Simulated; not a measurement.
# Co2LaB2, a composed functional: a self-consistent calculation at fixed positions

Program: an electronic-structure code (development build), plane waves with its own PAW datasets. The cell is a known structure type with other elements put in, at an estimated volume. It was generated, and needn't be a real material.

## Input

Lengths are in Å, energies in eV and positions fractional. Keys for the starting density, mixing and convergence are left out.

```yaml
crystal:
  lattice:
    - [0.0, 3.58007332, 0.0]
    - [3.58007332, 0.0, 0.0]
    - [1.79003616, 1.79003616, -4.8380727]
  atoms:
    - { symbol: Co, position: [0.75, 0.25, 0.5] }
    - { symbol: Co, position: [0.25, 0.75, 0.5] }
    - { symbol: La, position: [0.0, 0.0, 0.0] }
    - { symbol: B, position: [0.375, 0.375, 0.25] }
    - { symbol: B, position: [0.625, 0.625, 0.75] }
kpoints:
  mp_grid: { grid: [5, 5, 4], shift: [0.0, 0.0, 0.0] }
magnetization:
  spin_polarized: false
scf:
  occupations: { method: gaussian, width: 0.09 }
  lower_state_search: "off"
hamiltonian:
  pseudopotentials: { kind: paw }
  xc: { exchange: rpw86, correlation: none }
basis:
  ecutwfc: 420
```

## Result

- Free energy: -16764.5952 eV per cell, -3352.9190 eV per atom (its zero depends on the PAW datasets)
- Energy extrapolated to zero smearing: -16764.5918 eV per cell
- Valence electrons: 51
- k-points at the start of the run: 33
- Spin: not polarised

Electrons near each atom are the smooth valence density's integral over a sphere (radii in Å: Co 1.39, La 1.40, B 1.15). The spheres may overlap, only waves up to 11 Å⁻¹ are summed, and the values aren't ionic charges.

| Atom | Electrons |
|---|---|
| Co 1 | 17.16 |
| Co 2 | 17.16 |
| La 3 | 8.42 |
| B 4 | 2.86 |
| B 5 | 2.86 |

Long-wave Fourier components of the smooth valence density, as its integral over the cell times exp(-iG·r), in electrons:

| h k l | d, Å | Re | Im |
|---|---|---|---|
| 0 0 1 | 4.838 | -22.8 | 0.00 |
| 0 1 0 | 3.358 | 2.46 | 0.00 |
| 1 0 0 | 3.358 | 2.46 | 0.00 |
| 0 1 1 | 3.358 | 2.46 | 0.00 |
| 1 0 1 | 3.358 | 2.46 | 0.00 |
| 1 1 1 | 2.531 | -17.9 | 0.00 |
| 1 -1 0 | 2.531 | -17.9 | 0.00 |
| 0 0 2 | 2.419 | 22.7 | 0.00 |
| 0 1 2 | 2.396 | 3.81 | 0.00 |
| 0 1 -1 | 2.396 | 3.80 | 0.00 |
| 1 0 2 | 2.396 | 3.81 | 0.00 |
| 1 0 -1 | 2.396 | 3.80 | 0.00 |
| 1 1 0 | 2.243 | 23.1 | 0.00 |
| 1 1 2 | 2.243 | 23.1 | 0.00 |

This state isn't known to be the ground state.
